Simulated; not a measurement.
# Hg2BrClS2, a composed functional: a self-consistent calculation at fixed positions

Program: an electronic-structure code (development build), plane waves with its own PAW datasets. The cell is a crystal's, with a point defect. It was generated, and needn't be a real material.

## Input

Lengths are in Å, energies in eV and positions fractional. Keys for the starting density, mixing and convergence are left out.

```yaml
crystal:
  lattice:
    - [6.085487, 0.079463, 0.083306]
    - [0.054463, 4.109336, -0.055425]
    - [-0.081135, -0.115737, 8.748594]
  atoms:
    - { symbol: Hg, position: [0.075425, 0.225154, 0.19743] }
    - { symbol: Hg, position: [0.982007, 0.74864, 0.791475] }
    - { symbol: Br, position: [0.755629, 0.206169, 0.012633] }
    - { symbol: Cl, position: [0.288506, 0.779892, 0.948727] }
    - { symbol: S, position: [0.358209, 0.247616, 0.37919] }
    - { symbol: S, position: [0.666476, 0.772804, 0.641784] }
kpoints:
  mp_grid: { grid: [2, 3, 1], shift: [0, 0, 0] }
magnetization:
  spin_polarized: false
scf:
  occupations: { method: fermi_dirac }
hamiltonian:
  pseudopotentials: { kind: paw }
  xc:
    exchange: pbe
    correlation: pbe
    exx: { coeff: 0.432, omega: 0.106 }
total_charge: -1
basis:
  ecutwfc: 420
```

## Result

The hybrid ran on the mesh above. Its free energy and density were then corrected to a 3×5×2 mesh, by adding the change that a PBE run showed between the two meshes.

- Free energy: -33307.1356 eV per cell, -5551.1893 eV per atom (its zero depends on the PAW datasets)
- Valence electrons: 67
- k-points at the start of the run: 4
- Spin: not polarised

Electrons near each atom are the smooth valence density's integral over a sphere (radii in Å: Hg 1.40, Br 1.40, Cl 1.28, S 1.32). The spheres may overlap, only waves up to 11 Å⁻¹ are summed, and the values aren't ionic charges.

| Atom | Electrons |
|---|---|
| Hg 1 | 18.60 |
| Hg 2 | 18.68 |
| Br 3 | 6.14 |
| Cl 4 | 6.29 |
| S 5 | 5.13 |
| S 6 | 5.15 |

Long-wave Fourier components of the smooth valence density, as its integral over the cell times exp(-iG·r), in electrons:

| h k l | d, Å | Re | Im |
|---|---|---|---|
| 0 0 1 | 8.746 | 15.8 | 2.42 |
| 1 0 0 | 6.084 | 26.0 | -5.66 |
| 1 0 1 | 5.006 | -1.03 | -0.09 |
| 1 0 -1 | 4.983 | 23.7 | -3.59 |
| 0 0 2 | 4.373 | -17.9 | 0.64 |
| 0 1 0 | 4.107 | 4.94 | 0.74 |
| 0 1 -1 | 3.757 | 36.9 | 1.57 |
| 0 1 1 | 3.680 | -32.0 | -1.84 |
| 1 0 2 | 3.559 | -18.3 | 1.43 |
| 1 0 -2 | 3.543 | -25.9 | 5.10 |
| 1 1 0 | 3.446 | -4.25 | 0.46 |
| 1 -1 0 | 3.364 | 7.00 | -1.30 |
| 1 1 -1 | 3.228 | 30.1 | -4.77 |
| 1 1 1 | 3.185 | -13.7 | 0.60 |

This state isn't known to be the ground state.
